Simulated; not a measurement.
# Se7P2Hg2, PBE: a self-consistent calculation at fixed positions

Program: an electronic-structure code (development build), plane waves with its own PAW datasets. The cell is a known structure type with other elements put in, then strained and with its atoms displaced. It was generated, and needn't be a real material.

## Input

Lengths are in Å, energies in eV and positions fractional. Keys for the starting density, mixing and convergence are left out.

```yaml
crystal:
  lattice:
    - [-0.031602, 6.125578, -0.011544]
    - [5.839585, -3.092311, 0.047916]
    - [2.018557, 0.005101, -8.567952]
  atoms:
    - { symbol: Se, position: [0.787259, 0.044246, 0.762185] }
    - { symbol: Se, position: [0.733068, 0.958515, 0.222227] }
    - { symbol: Se, position: [0.636949, 0.517641, 0.657871] }
    - { symbol: Se, position: [0.092745, 0.491974, 0.358896] }
    - { symbol: P, position: [0.943056, 0.837878, 0.694799] }
    - { symbol: P, position: [0.090504, 0.171094, 0.296323] }
    - { symbol: Hg, position: [0.205235, 0.415701, 0.809815] }
    - { symbol: Hg, position: [0.823389, 0.58973, 0.188594] }
    - { symbol: Se, position: [0.100819, 0.740043, 0.878219] }
    - { symbol: Se, position: [0.373007, 0.247313, 0.100986] }
    - { symbol: Se, position: [0.231797, 0.017618, 0.48983] }
kpoints:
  mp_grid: { grid: [4, 3, 2], shift: [0.0, 0.5, 0.5] }
magnetization:
  spin_polarized: false
scf:
  occupations: { method: fermi_dirac }
  lower_state_search: "off"
hamiltonian:
  pseudopotentials: { kind: paw }
  xc: pbe
basis:
  ecutwfc: 420
```

## Result

- Free energy: -67422.0224 eV per cell, -6129.2748 eV per atom (its zero depends on the PAW datasets)
- Energy extrapolated to zero smearing: -67422.0217 eV per cell
- Valence electrons: 162
- k-points at the start of the run: 12
- Spin: not polarised

Electrons near each atom are the smooth valence density's integral over a sphere (radii in Å: Se 1.40, P 1.39, Hg 1.40). The spheres may overlap, only waves up to 11 Å⁻¹ are summed, and the values aren't ionic charges.

| Atom | Electrons |
|---|---|
| Se 1 | 15.05 |
| Se 2 | 15.04 |
| Se 3 | 15.11 |
| Se 4 | 15.04 |
| P 5 | 5.48 |
| P 6 | 5.05 |
| Hg 7 | 18.51 |
| Hg 8 | 18.54 |
| Se 9 | 15.25 |
| Se 10 | 14.97 |
| Se 11 | 15.18 |

Long-wave Fourier components of the smooth valence density, as its integral over the cell times exp(-iG·r), in electrons:

| h k l | d, Å | Re | Im |
|---|---|---|---|
| 0 0 1 | 8.582 | 5.14 | 1.68 |
| 0 1 0 | 5.678 | -13.4 | -0.55 |
| 1 -1 0 | 5.415 | 16.3 | -8.47 |
| 1 0 0 | 5.367 | 25.8 | -3.28 |
| 0 1 1 | 5.310 | -8.02 | -2.16 |
| 1 -1 -1 | 4.809 | 12.8 | -3.06 |
| 1 0 1 | 4.789 | 9.18 | 1.19 |
| 1 -1 1 | 4.381 | -11.0 | 5.08 |
| 1 0 -1 | 4.344 | -10.5 | 2.65 |
| 0 1 -1 | 4.315 | -4.22 | 2.81 |
| 0 0 2 | 4.291 | -42.8 | 0.14 |
| 0 1 2 | 3.861 | 5.28 | -7.36 |
| 1 -1 -2 | 3.545 | 25.7 | -2.93 |
| 1 0 2 | 3.544 | 24.9 | -4.73 |

This state isn't known to be the ground state.
